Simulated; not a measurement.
# WBr6, a composed functional: a self-consistent calculation at fixed positions

Program: an electronic-structure code (development build), plane waves with its own PAW datasets. The cell is a known structure type with other elements put in, at an estimated volume. It was generated, and needn't be a real material.

## Input

Lengths are in Å, energies in eV and positions fractional. Keys for the starting density, mixing and convergence are left out.

```yaml
crystal:
  lattice:
    - [3.24498296, 5.62047183, 0.0]
    - [-3.24498296, 5.62047183, 0.0]
    - [-3.24498296, 1.87348658, 5.92710391]
  atoms:
    - { symbol: W, position: [0.0, 0.0, 0.0] }
    - { symbol: Br, position: [0.375, 0.84, 0.24] }
    - { symbol: Br, position: [0.785, 0.135, 0.24] }
    - { symbol: Br, position: [0.08, 0.545, 0.24] }
    - { symbol: Br, position: [0.625, 0.16, 0.76] }
    - { symbol: Br, position: [0.215, 0.865, 0.76] }
    - { symbol: Br, position: [0.92, 0.455, 0.76] }
kpoints:
  mp_grid: { grid: [4, 4, 3], shift: [0.0, 0.5, 0.5] }
magnetization:
  spin_polarized: false
scf:
  occupations: { method: fermi_dirac }
  lower_state_search: "off"
hamiltonian:
  pseudopotentials: { kind: paw }
  xc: { exchange: r2scan, correlation: pbesol }
basis:
  ecutwfc: 500
```

## Result

- Free energy: -27207.9564 eV per cell, -3886.8509 eV per atom (its zero depends on the PAW datasets)
- Energy extrapolated to zero smearing: -27207.9557 eV per cell
- Valence electrons: 56
- k-points at the start of the run: 24
- Spin: not polarised

Electrons near each atom are the smooth valence density's integral over a sphere (radii in Å: W 1.40, Br 1.40). The spheres may overlap, only waves up to 11 Å⁻¹ are summed, and the values aren't ionic charges.

| Atom | Electrons |
|---|---|
| W 1 | 12.56 |
| Br 2 | 6.19 |
| Br 3 | 6.19 |
| Br 4 | 6.19 |
| Br 5 | 6.19 |
| Br 6 | 6.19 |
| Br 7 | 6.19 |

Long-wave Fourier components of the smooth valence density, as its integral over the cell times exp(-iG·r), in electrons:

| h k l | d, Å | Re | Im |
|---|---|---|---|
| 0 0 1 | 5.927 | 13.5 | 0.00 |
| 1 0 0 | 5.359 | 15.0 | 0.00 |
| 0 1 1 | 5.359 | 15.0 | 0.00 |
| 1 1 0 | 5.359 | 15.0 | 0.00 |
| 0 1 0 | 4.751 | 12.6 | 0.00 |
| 1 0 -1 | 4.751 | 12.6 | 0.00 |
| 1 1 1 | 4.751 | 12.6 | 0.00 |
| 1 0 1 | 3.487 | 6.83 | 0.00 |
| 0 1 2 | 3.487 | 6.83 | 0.00 |
| 1 1 -1 | 3.487 | 6.83 | 0.00 |
| 1 2 1 | 3.245 | -1.33 | 0.00 |
| 1 -1 -1 | 3.245 | -1.33 | 0.00 |
| 2 1 0 | 3.245 | -1.33 | 0.00 |
| 0 1 -1 | 3.005 | 5.02 | 0.00 |

This state isn't known to be the ground state.
